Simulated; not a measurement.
# B7, a composed functional: a self-consistent calculation at fixed positions

Program: an electronic-structure code (development build), plane waves with its own PAW datasets. The cell is disordered. It was generated, and needn't be a real material.

## Input

Lengths are in Å, energies in eV and positions fractional. Keys for the starting density, mixing and convergence are left out.

```yaml
crystal:
  lattice:
    - [3.952923, 0.503105, -0.588076]
    - [0.574473, 4.23263, 0.239517]
    - [-0.568438, -0.301683, 3.533179]
  atoms:
    - { symbol: B, position: [0.870889, 0.086441, 0.551982] }
    - { symbol: B, position: [0.582818, 0.84797, 0.113437] }
    - { symbol: B, position: [0.06822, 0.479869, 0.381672] }
    - { symbol: B, position: [0.386614, 0.037342, 0.561047] }
    - { symbol: B, position: [0.069773, 0.86481, 0.081986] }
    - { symbol: B, position: [0.627098, 0.562111, 0.565408] }
    - { symbol: B, position: [0.636533, 0.294863, 0.013884] }
kpoints:
  mp_grid: { grid: [5, 4, 5], shift: [0.5, 0.0, 0.5] }
magnetization:
  spin_polarized: false
scf:
  occupations: { method: fermi_dirac, width: 0.0428 }
  lower_state_search: "off"
hamiltonian:
  pseudopotentials: { kind: paw }
  xc:
    exchange: { pbe: { weight: 1.0, kappa: 1.13, mu: 0.2783 } }
    correlation: { pbe: { weight: 1.0, beta: 0.0383 } }
basis:
  ecutwfc: 420
```

## Result

- Free energy: -1107.7008 eV per cell, -158.2430 eV per atom (its zero depends on the PAW datasets)
- Energy extrapolated to zero smearing: -1107.6941 eV per cell
- Valence electrons: 21
- k-points at the start of the run: 51
- Spin: not polarised

Electrons near each atom are the smooth valence density's integral over a sphere (radii in Å: B 1.15). The spheres may overlap, only waves up to 11 Å⁻¹ are summed, and the values aren't ionic charges.

| Atom | Electrons |
|---|---|
| B 1 | 2.85 |
| B 2 | 2.87 |
| B 3 | 2.64 |
| B 4 | 2.92 |
| B 5 | 2.76 |
| B 6 | 2.75 |
| B 7 | 2.73 |

Long-wave Fourier components of the smooth valence density, as its integral over the cell times exp(-iG·r), in electrons:

| h k l | d, Å | Re | Im |
|---|---|---|---|
| 0 1 0 | 4.144 | 1.69 | 0.22 |
| 1 0 0 | 3.714 | -0.82 | 2.05 |
| 0 0 1 | 3.413 | -1.43 | -1.21 |
| 1 1 0 | 3.178 | 0.57 | -0.63 |
| 1 0 -1 | 3.017 | -0.11 | 1.49 |
| 0 1 1 | 2.674 | 1.53 | 1.12 |
| 1 1 -1 | 2.667 | 0.71 | 0.41 |
| 0 1 -1 | 2.597 | -0.26 | 0.49 |
| 1 -1 0 | 2.481 | -0.66 | -0.50 |
| 1 -1 -1 | 2.261 | -0.64 | -1.32 |
| 1 0 1 | 2.199 | -0.53 | -0.32 |
| 1 1 1 | 2.089 | 1.09 | 1.16 |
| 0 2 0 | 2.072 | 0.96 | 0.38 |
| 1 2 0 | 2.033 | 0.62 | -0.31 |

This state isn't known to be the ground state.
